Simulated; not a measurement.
# Ag15Lu4, r2SCAN: a self-consistent calculation at fixed positions

Program: an electronic-structure code (development build), plane waves with its own PAW datasets. The cell is a crystal's, with a point defect. It was generated, and needn't be a real material.

## Input

Lengths are in Å, energies in eV and positions fractional. Keys for the starting density, mixing and convergence are left out.

```yaml
crystal:
  lattice:
    - [3.356041, 3.460952, 6.421953]
    - [6.704777, -6.612479, 4.119768]
    - [3.399142, 3.331442, -2.094451]
  atoms:
    - { symbol: Ag, position: [0.198073, 0.399354, 0.379951] }
    - { symbol: Ag, position: [0.206865, 0.899578, 0.40156] }
    - { symbol: Ag, position: [0.722037, 0.396448, 0.856509] }
    - { symbol: Ag, position: [0.718843, 0.885492, 0.889118] }
    - { symbol: Ag, position: [0.066958, 0.180408, 0.718675] }
    - { symbol: Ag, position: [0.113507, 0.697248, 0.696501] }
    - { symbol: Ag, position: [0.573177, 0.186232, 0.188536] }
    - { symbol: Ag, position: [0.584839, 0.690324, 0.233136] }
    - { symbol: Ag, position: [0.287033, 0.09908, 0.074216] }
    - { symbol: Ag, position: [0.823825, 0.079928, 0.58183] }
    - { symbol: Ag, position: [0.775187, 0.590037, 0.628267] }
    - { symbol: Ag, position: [0.395502, 0.312352, 0.807983] }
    - { symbol: Ag, position: [0.397551, 0.81128, 0.800164] }
    - { symbol: Ag, position: [0.879768, 0.305228, 0.254905] }
    - { symbol: Ag, position: [0.916502, 0.79149, 0.280322] }
    - { symbol: Lu, position: [0.003855, 0.986157, 0.042361] }
    - { symbol: Lu, position: [0.975578, 0.506517, 0.028585] }
    - { symbol: Lu, position: [0.469452, 0.01873, 0.54432] }
    - { symbol: Lu, position: [0.474112, 0.521759, 0.529022] }
kpoints:
  mp_grid: { grid: [3, 2, 4], shift: [0.5, 0.5, 0.5] }
magnetization:
  spin_polarized: false
scf:
  occupations: { method: fermi_dirac }
  lower_state_search: "off"
hamiltonian:
  pseudopotentials: { kind: paw }
  xc: r2scan
basis:
  ecutwfc: 500
```

## Result

- Free energy: -173034.5764 eV per cell, -9107.0830 eV per atom (its zero depends on the PAW datasets)
- Energy extrapolated to zero smearing: -173034.4506 eV per cell
- Valence electrons: 385
- k-points at the start of the run: 12
- Spin: not polarised

Electrons near each atom are the smooth valence density's integral over a sphere (radii in Å: Ag 1.40, Lu 1.40). The spheres may overlap, only waves up to 11 Å⁻¹ are summed, and the values aren't ionic charges.

| Atom | Electrons |
|---|---|
| Ag 1 | 18.05 |
| Ag 2 | 18.16 |
| Ag 3 | 18.18 |
| Ag 4 | 18.06 |
| Ag 5 | 18.19 |
| Ag 6 | 18.12 |
| Ag 7 | 18.05 |
| Ag 8 | 18.13 |
| Ag 9 | 18.19 |
| Ag 10 | 18.16 |
| Ag 11 | 18.19 |
| Ag 12 | 18.08 |
| Ag 13 | 18.17 |
| Ag 14 | 18.15 |
| Ag 15 | 18.12 |
| Lu 16 | 22.96 |
| Lu 17 | 22.84 |
| Lu 18 | 22.86 |
| Lu 19 | 22.84 |

Long-wave Fourier components of the smooth valence density, as its integral over the cell times exp(-iG·r), in electrons:

| h k l | d, Å | Re | Im |
|---|---|---|---|
| 0 1 0 | 9.475 | 15.2 | -3.73 |
| 1 0 0 | 7.288 | 9.39 | 9.41 |
| 1 1 0 | 7.168 | -4.46 | -19.2 |
| 1 -1 0 | 4.971 | 8.02 | -22.5 |
| 0 0 1 | 4.920 | -6.68 | 13.7 |
| 0 1 -1 | 4.863 | 15.2 | -7.19 |
| 1 2 0 | 4.858 | 15.5 | 10.3 |
| 1 0 1 | 4.774 | 36.0 | -0.45 |
| 0 2 0 | 4.737 | 24.0 | 6.07 |
| 1 1 1 | 4.277 | -15.6 | 2.26 |
| 1 -1 1 | 4.250 | -5.55 | -22.1 |
| 0 1 1 | 3.996 | 4.81 | -18.2 |
| 2 1 0 | 3.909 | 13.4 | 9.65 |
| 0 2 -1 | 3.906 | -19.1 | 13.4 |

This state isn't known to be the ground state.
